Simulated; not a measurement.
# F2Au2S2, a composed functional: a self-consistent calculation at fixed positions

Program: an electronic-structure code (development build), plane waves with its own PAW datasets. The cell is a known structure type with other elements put in, then strained and with its atoms displaced. It was generated, and needn't be a real material.

## Input

Lengths are in Å, energies in eV and positions fractional. Keys for the starting density, mixing and convergence are left out.

```yaml
crystal:
  lattice:
    - [3.737623, -5.6e-05, 8.7e-05]
    - [-5.6e-05, 3.738653, -0.001144]
    - [0.00015, -0.001973, 6.445491]
  atoms:
    - { symbol: F, position: [0.806121, 0.22964, 0.010929] }
    - { symbol: F, position: [0.274281, 0.742385, 0.981197] }
    - { symbol: Au, position: [0.287126, 0.270918, 0.20324] }
    - { symbol: Au, position: [0.739614, 0.794523, 0.760522] }
    - { symbol: S, position: [0.272834, 0.255246, 0.64049] }
    - { symbol: S, position: [0.738748, 0.747998, 0.345788] }
kpoints:
  mp_grid: { grid: [3, 3, 2], shift: [0, 0, 0] }
magnetization:
  spin_polarized: false
scf:
  occupations: { method: fermi_dirac }
hamiltonian:
  pseudopotentials: { kind: paw }
  xc:
    exchange: pbe
    correlation: pbe
    exx: { coeff: 0.361, omega: 0.305 }
basis:
  ecutwfc: 420
```

## Result

The hybrid ran on the mesh above. Its free energy and density were then corrected to a 5×5×3 mesh, by adding the change that a PBE run showed between the two meshes.

- Free energy: -29720.6361 eV per cell, -4953.4394 eV per atom (its zero depends on the PAW datasets)
- Valence electrons: 64
- k-points at the start of the run: 10
- Spin: not polarised

Electrons near each atom are the smooth valence density's integral over a sphere (radii in Å: F 0.96, Au 1.40, S 1.32). The spheres may overlap, only waves up to 11 Å⁻¹ are summed, and the values aren't ionic charges.

| Atom | Electrons |
|---|---|
| F 1 | 6.75 |
| F 2 | 6.75 |
| Au 3 | 17.65 |
| Au 4 | 17.62 |
| S 5 | 4.98 |
| S 6 | 4.93 |

Long-wave Fourier components of the smooth valence density, as its integral over the cell times exp(-iG·r), in electrons:

| h k l | d, Å | Re | Im |
|---|---|---|---|
| 0 0 1 | 6.446 | 13.3 | 0.75 |
| 0 1 0 | 3.739 | 2.30 | -0.43 |
| 1 0 0 | 3.738 | -3.64 | -0.02 |
| 0 1 -1 | 3.235 | 20.5 | -7.42 |
| 1 0 1 | 3.233 | -17.9 | -1.18 |
| 1 0 -1 | 3.233 | 19.1 | -4.32 |
| 0 1 1 | 3.233 | -20.0 | 2.29 |
| 0 0 2 | 3.223 | -13.0 | -4.77 |
| 1 -1 0 | 2.643 | 14.2 | 5.71 |
| 1 1 0 | 2.643 | -13.5 | 4.43 |
| 1 -1 1 | 2.446 | -11.5 | 2.75 |
| 1 1 -1 | 2.446 | 7.37 | -0.15 |
| 1 -1 -1 | 2.445 | -3.69 | 3.58 |
| 1 1 1 | 2.445 | 9.19 | -0.91 |

This state isn't known to be the ground state.
